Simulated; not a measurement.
# Pd5La, a composed functional +U: a self-consistent calculation at fixed positions

Program: an electronic-structure code (development build), plane waves with its own PAW datasets. The cell is strained, with displaced atoms. It was generated, and needn't be a real material.

## Input

Lengths are in Å, energies in eV and positions fractional. Keys for the starting density, mixing and convergence are left out.

```yaml
crystal:
  lattice:
    - [2.578115, 4.490405, 0.04668]
    - [-2.664381, 4.540211, 0.010882]
    - [0.029929, 0.027784, 4.740178]
  atoms:
    - { symbol: Pd, position: [0.350302, 0.313465, 0.008743] }
    - { symbol: Pd, position: [0.631865, 0.665624, 0.978591] }
    - { symbol: Pd, position: [0.461692, 0.477599, 0.505987] }
    - { symbol: Pd, position: [0.470136, 0.98322, 0.491649] }
    - { symbol: Pd, position: [0.04518, 0.500931, 0.493798] }
    - { symbol: La, position: [0.030719, 0.980656, 0.97974] }
kpoints:
  mp_grid: { grid: [4, 4, 4], shift: [0.0, 0.5, 0.0] }
magnetization:
  spin_polarized: false
scf:
  occupations: { method: fermi_dirac }
  lower_state_search: "off"
hamiltonian:
  pseudopotentials: { kind: paw }
  xc: { exchange: { rpbe: 0.42, pbe: 0.58 }, correlation: pbesol }
  hubbard:
    projectors: all-electron-ortho-atomic
    sites: [{ species: La, l: f, u_eff: 4.51 }]
basis:
  ecutwfc: 420
```

## Result

- Free energy: -41189.6101 eV per cell, -6864.9350 eV per atom (its zero depends on the PAW datasets)
- Energy extrapolated to zero smearing: -41189.5434 eV per cell
- Valence electrons: 101
- k-points at the start of the run: 32
- Spin: not polarised

Electrons near each atom are the smooth valence density's integral over a sphere (radii in Å: Pd 1.40, La 1.40). The spheres may overlap, only waves up to 11 Å⁻¹ are summed, and the values aren't ionic charges.

| Atom | Electrons |
|---|---|
| Pd 1 | 17.42 |
| Pd 2 | 17.34 |
| Pd 3 | 17.78 |
| Pd 4 | 17.41 |
| Pd 5 | 17.75 |
| La 6 | 8.20 |

Eigenvalues of the Hubbard occupation matrices (for one spin):

- La 6 4f: 0.01 0.01 0.01 0.01 0.01 0.01 0.02

Long-wave Fourier components of the smooth valence density, as its integral over the cell times exp(-iG·r), in electrons:

| h k l | d, Å | Re | Im |
|---|---|---|---|
| 0 0 1 | 4.740 | -8.09 | 1.28 |
| 0 1 0 | 4.571 | -21.2 | -0.47 |
| 1 1 0 | 4.514 | -19.8 | 3.45 |
| 1 0 0 | 4.496 | -26.7 | -12.7 |
| 0 1 -1 | 3.299 | 7.85 | 0.75 |
| 1 0 1 | 3.291 | -0.71 | 6.50 |
| 1 1 1 | 3.289 | 8.81 | -4.09 |
| 0 1 1 | 3.281 | 3.78 | -0.51 |
| 1 1 -1 | 3.249 | 4.70 | -7.97 |
| 1 0 -1 | 3.233 | 2.82 | 7.31 |
| 1 2 0 | 2.632 | 14.8 | -8.24 |
| 1 -1 0 | 2.621 | 12.9 | 1.95 |
| 2 1 0 | 2.589 | 14.2 | 7.04 |
| 0 0 2 | 2.370 | 48.3 | 3.07 |

This state isn't known to be the ground state.
